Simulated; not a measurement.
# Ba3In2Br2O5, r2SCAN: a self-consistent calculation at fixed positions

Program: an electronic-structure code (development build), plane waves with its own PAW datasets. The cell is a known structure type with other elements put in, at an estimated volume. It was generated, and needn't be a real material.

## Input

Lengths are in Å, energies in eV and positions fractional. Keys for the starting density, mixing and convergence are left out.

```yaml
crystal:
  lattice:
    - [0.0, 4.242495, 0.0]
    - [4.242495, 0.0, 0.0]
    - [2.121248, 2.121248, -12.483907]
  atoms:
    - { symbol: Ba, position: [0.5, 0.5, 0.0] }
    - { symbol: Ba, position: [0.3386, 0.3386, 0.3228] }
    - { symbol: Ba, position: [0.6614, 0.6614, 0.6772] }
    - { symbol: In, position: [0.0822, 0.0822, 0.8356] }
    - { symbol: In, position: [0.9178, 0.9178, 0.1644] }
    - { symbol: Br, position: [0.2053, 0.2053, 0.5894] }
    - { symbol: Br, position: [0.7947, 0.7947, 0.4106] }
    - { symbol: O, position: [0.594, 0.094, 0.812] }
    - { symbol: O, position: [0.094, 0.594, 0.812] }
    - { symbol: O, position: [0.406, 0.906, 0.188] }
    - { symbol: O, position: [0.906, 0.406, 0.188] }
    - { symbol: O, position: [0.0, 0.0, 0.0] }
kpoints:
  mp_grid: { grid: [4, 4, 2], shift: [0.0, 0.0, 0.5] }
magnetization:
  spin_polarized: false
scf:
  occupations: { method: fermi_dirac, width: 0.0781 }
  lower_state_search: "off"
hamiltonian:
  pseudopotentials: { kind: paw }
  xc: r2scan
basis:
  ecutwfc: 500
```

## Result

- Free energy: -37561.2922 eV per cell, -3130.1077 eV per atom (its zero depends on the PAW datasets)
- Energy extrapolated to zero smearing: -37561.2922 eV per cell
- Valence electrons: 100
- k-points at the start of the run: 10
- Spin: not polarised

Electrons near each atom are the smooth valence density's integral over a sphere (radii in Å: Ba 1.40, In 1.40, Br 1.40, O 0.95). The spheres may overlap, only waves up to 11 Å⁻¹ are summed, and the values aren't ionic charges.

| Atom | Electrons |
|---|---|
| Ba 1 | 7.30 |
| Ba 2 | 7.43 |
| Ba 3 | 7.43 |
| In 4 | 11.70 |
| In 5 | 11.70 |
| Br 6 | 6.22 |
| Br 7 | 6.22 |
| O 8 | 5.70 |
| O 9 | 5.70 |
| O 10 | 5.70 |
| O 11 | 5.70 |
| O 12 | 5.73 |

Long-wave Fourier components of the smooth valence density, as its integral over the cell times exp(-iG·r), in electrons:

| h k l | d, Å | Re | Im |
|---|---|---|---|
| 0 0 1 | 12.484 | 17.5 | 0.00 |
| 0 0 2 | 6.242 | -17.9 | 0.00 |
| 0 1 0 | 4.183 | 12.9 | 0.00 |
| 0 1 1 | 4.183 | 12.9 | 0.00 |
| 1 0 0 | 4.183 | 12.9 | 0.00 |
| 1 0 1 | 4.183 | 12.9 | 0.00 |
| 0 0 3 | 4.161 | -15.9 | 0.00 |
| 0 1 2 | 3.780 | 4.40 | 0.00 |
| 1 0 2 | 3.780 | 4.40 | 0.00 |
| 0 1 -1 | 3.780 | 4.40 | 0.00 |
| 1 0 -1 | 3.780 | 4.40 | 0.00 |
| 0 1 3 | 3.233 | -8.76 | 0.00 |
| 1 0 3 | 3.233 | -8.76 | 0.00 |
| 0 1 -2 | 3.233 | -8.76 | 0.00 |

This state isn't known to be the ground state.
